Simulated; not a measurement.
# OsAs2Fe2, PBE: a self-consistent calculation at fixed positions

Program: an electronic-structure code (development build), plane waves with its own PAW datasets. The cell is a known structure type with other elements put in, then strained and with its atoms displaced. It was generated, and needn't be a real material.

## Input

Lengths are in Å, energies in eV and positions fractional. Keys for the starting density, mixing and convergence are left out.

```yaml
crystal:
  lattice:
    - [-0.001446, 3.653182, 0.011358]
    - [3.643186, -0.001446, 0.006909]
    - [1.809515, 1.807201, -6.008708]
  atoms:
    - { symbol: Os, position: [0.01344, 0.988088, 0.006323] }
    - { symbol: As, position: [0.354887, 0.33185, 0.340729] }
    - { symbol: As, position: [0.593262, 0.681604, 0.710782] }
    - { symbol: Fe, position: [0.806881, 0.217227, 0.472188] }
    - { symbol: Fe, position: [0.262306, 0.735791, 0.49138] }
kpoints:
  mp_grid: { grid: [5, 5, 3], shift: [0.5, 0.0, 0.5] }
magnetization:
  spin_polarized: false
scf:
  occupations: { method: fermi_dirac }
  lower_state_search: "off"
hamiltonian:
  pseudopotentials: { kind: paw }
  xc: pbe
basis:
  ecutwfc: 420
```

## Result

- Free energy: -30049.7923 eV per cell, -6009.9585 eV per atom (its zero depends on the PAW datasets)
- Energy extrapolated to zero smearing: -30049.6701 eV per cell
- Valence electrons: 78
- k-points at the start of the run: 38
- Spin: not polarised

Electrons near each atom are the smooth valence density's integral over a sphere (radii in Å: Os 1.40, As 1.40, Fe 1.40). The spheres may overlap, only waves up to 11 Å⁻¹ are summed, and the values aren't ionic charges.

| Atom | Electrons |
|---|---|
| Os 1 | 14.18 |
| As 2 | 15.78 |
| As 3 | 14.58 |
| Fe 4 | 17.17 |
| Fe 5 | 17.14 |

Long-wave Fourier components of the smooth valence density, as its integral over the cell times exp(-iG·r), in electrons:

| h k l | d, Å | Re | Im |
|---|---|---|---|
| 0 0 1 | 6.018 | -25.7 | -2.19 |
| 1 0 0 | 3.502 | -2.13 | -4.27 |
| 0 1 0 | 3.491 | 1.84 | 1.41 |
| 1 0 1 | 3.490 | 1.00 | -1.10 |
| 0 1 1 | 3.483 | -6.17 | 2.43 |
| 0 0 2 | 3.009 | 18.5 | 8.92 |
| 1 0 -1 | 2.709 | 20.2 | 6.54 |
| 0 1 -1 | 2.702 | 26.5 | 3.15 |
| 1 0 2 | 2.693 | 26.6 | -4.30 |
| 0 1 2 | 2.692 | 28.3 | -5.04 |
| 1 -1 0 | 2.581 | 4.87 | 9.64 |
| 1 1 1 | 2.579 | 4.47 | -2.05 |
| 1 1 0 | 2.376 | 21.7 | -1.99 |
| 1 -1 -1 | 2.373 | 22.5 | -10.0 |

This state isn't known to be the ground state.
